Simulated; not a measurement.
# Ce3Au3In3, a composed functional: a self-consistent calculation at fixed positions

Program: an electronic-structure code (development build), plane waves with its own PAW datasets. The cell is strained, with displaced atoms. It was generated, and needn't be a real material.

## Input

Lengths are in Å, energies in eV and positions fractional. Keys for the starting density, mixing and convergence are left out.

```yaml
crystal:
  lattice:
    - [3.751806, 6.491244, 0.003964]
    - [-3.743871, 6.486663, 0.000196]
    - [0.002083, 0.001328, 4.143448]
  atoms:
    - { symbol: Ce, position: [0.595868, 0.408086, 0.495363] }
    - { symbol: Ce, position: [0.430476, 0.002812, 0.504261] }
    - { symbol: Ce, position: [0.982544, 0.57803, 0.488976] }
    - { symbol: Au, position: [0.004079, 0.009221, 0.514401] }
    - { symbol: Au, position: [0.320196, 0.351909, 0.980876] }
    - { symbol: Au, position: [0.677264, 0.656567, 0.007931] }
    - { symbol: In, position: [0.244031, 0.742721, 0.008612] }
    - { symbol: In, position: [0.779883, 0.014819, 0.976231] }
    - { symbol: In, position: [0.015099, 0.234866, 0.98926] }
kpoints:
  mp_grid: { grid: [3, 3, 4], shift: [0.5, 0.0, 0.5] }
magnetization:
  spin_polarized: false
scf:
  occupations: { method: fermi_dirac, width: 0.025 }
  lower_state_search: "off"
hamiltonian:
  pseudopotentials: { kind: paw }
  xc: { exchange: { pbe: 0.69, rpw86: 0.31 }, correlation: lda }
basis:
  ecutwfc: 420
```

## Result

- Free energy: -76787.0779 eV per cell, -8531.8975 eV per atom (its zero depends on the PAW datasets)
- Energy extrapolated to zero smearing: -76787.0494 eV per cell
- Valence electrons: 132
- k-points at the start of the run: 18
- Spin: not polarised

Electrons near each atom are the smooth valence density's integral over a sphere (radii in Å: Ce 1.40, Au 1.40, In 1.40). The spheres may overlap, only waves up to 11 Å⁻¹ are summed, and the values aren't ionic charges.

| Atom | Electrons |
|---|---|
| Ce 1 | 9.45 |
| Ce 2 | 9.40 |
| Ce 3 | 9.46 |
| Au 4 | 18.20 |
| Au 5 | 18.09 |
| Au 6 | 18.09 |
| In 7 | 11.69 |
| In 8 | 11.77 |
| In 9 | 11.78 |

Long-wave Fourier components of the smooth valence density, as its integral over the cell times exp(-iG·r), in electrons:

| h k l | d, Å | Re | Im |
|---|---|---|---|
| 1 0 0 | 6.494 | 9.07 | 0.61 |
| 1 1 0 | 6.489 | 6.84 | -1.18 |
| 0 1 0 | 6.487 | 2.37 | -2.36 |
| 0 0 1 | 4.143 | 22.0 | 3.39 |
| 2 1 0 | 3.749 | 26.5 | -5.51 |
| 1 -1 0 | 3.748 | 26.2 | 7.13 |
| 1 2 0 | 3.745 | 27.3 | 2.67 |
| 1 0 1 | 3.495 | -9.37 | -0.96 |
| 1 1 1 | 3.493 | -12.5 | 2.67 |
| 0 1 -1 | 3.493 | -18.5 | -1.60 |
| 1 1 -1 | 3.491 | -7.98 | 1.23 |
| 1 0 -1 | 3.491 | -10.6 | -3.36 |
| 0 1 1 | 3.491 | -12.2 | 3.64 |
| 2 0 0 | 3.247 | -0.61 | 0.20 |

This state isn't known to be the ground state.
